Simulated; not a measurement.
# LaPb2, PBEsol: a self-consistent calculation at fixed positions

Program: an electronic-structure code (development build), plane waves with its own PAW datasets. The cell is a known structure type with other elements put in, at an estimated volume. It was generated, and needn't be a real material.

## Input

Lengths are in Å, energies in eV and positions fractional. Keys for the starting density, mixing and convergence are left out.

```yaml
crystal:
  lattice:
    - [4.802694, 0.0, 0.0]
    - [-2.401347, 4.159259, 0.0]
    - [0.0, 0.0, 4.931867]
  atoms:
    - { symbol: La, position: [0.0, 0.0, 0.0] }
    - { symbol: Pb, position: [0.6667, 0.3333, 0.5] }
    - { symbol: Pb, position: [0.3334, 0.6667, 0.5] }
kpoints:
  mp_grid: { grid: [4, 4, 4], shift: [0.0, 0.0, 0.0] }
magnetization:
  spin_polarized: false
scf:
  occupations: { method: fermi_dirac }
  lower_state_search: "off"
hamiltonian:
  pseudopotentials: { kind: paw }
  xc: pbesol
basis:
  ecutwfc: 420
```

## Result

- Free energy: -29671.5620 eV per cell, -9890.5207 eV per atom (its zero depends on the PAW datasets)
- Energy extrapolated to zero smearing: -29671.5300 eV per cell
- Valence electrons: 39
- k-points at the start of the run: 21
- Spin: not polarised

Electrons near each atom are the smooth valence density's integral over a sphere (radii in Å: La 1.40, Pb 1.40). The spheres may overlap, only waves up to 11 Å⁻¹ are summed, and the values aren't ionic charges.

| Atom | Electrons |
|---|---|
| La 1 | 8.11 |
| Pb 2 | 12.25 |
| Pb 3 | 12.25 |

Long-wave Fourier components of the smooth valence density, as its integral over the cell times exp(-iG·r), in electrons:

| h k l | d, Å | Re | Im |
|---|---|---|---|
| 0 0 1 | 4.932 | -14.5 | 0.00 |
| 0 1 0 | 4.159 | -3.77 | 0.00 |
| 1 0 0 | 4.159 | -3.78 | 0.00 |
| 1 -1 0 | 4.159 | -3.78 | 0.00 |
| 0 1 1 | 3.179 | 12.2 | 0.00 |
| 0 1 -1 | 3.179 | 12.2 | 0.00 |
| 1 0 1 | 3.179 | 12.2 | 0.00 |
| 1 0 -1 | 3.179 | 12.2 | 0.00 |
| 1 -1 1 | 3.179 | 12.2 | 0.00 |
| 1 -1 -1 | 3.179 | 12.2 | 0.00 |
| 0 0 2 | 2.466 | 14.4 | 0.00 |
| 1 1 0 | 2.401 | 13.9 | 0.00 |
| 1 -2 0 | 2.401 | 13.9 | 0.00 |
| 2 -1 0 | 2.401 | 13.9 | -0.01 |

This state isn't known to be the ground state.
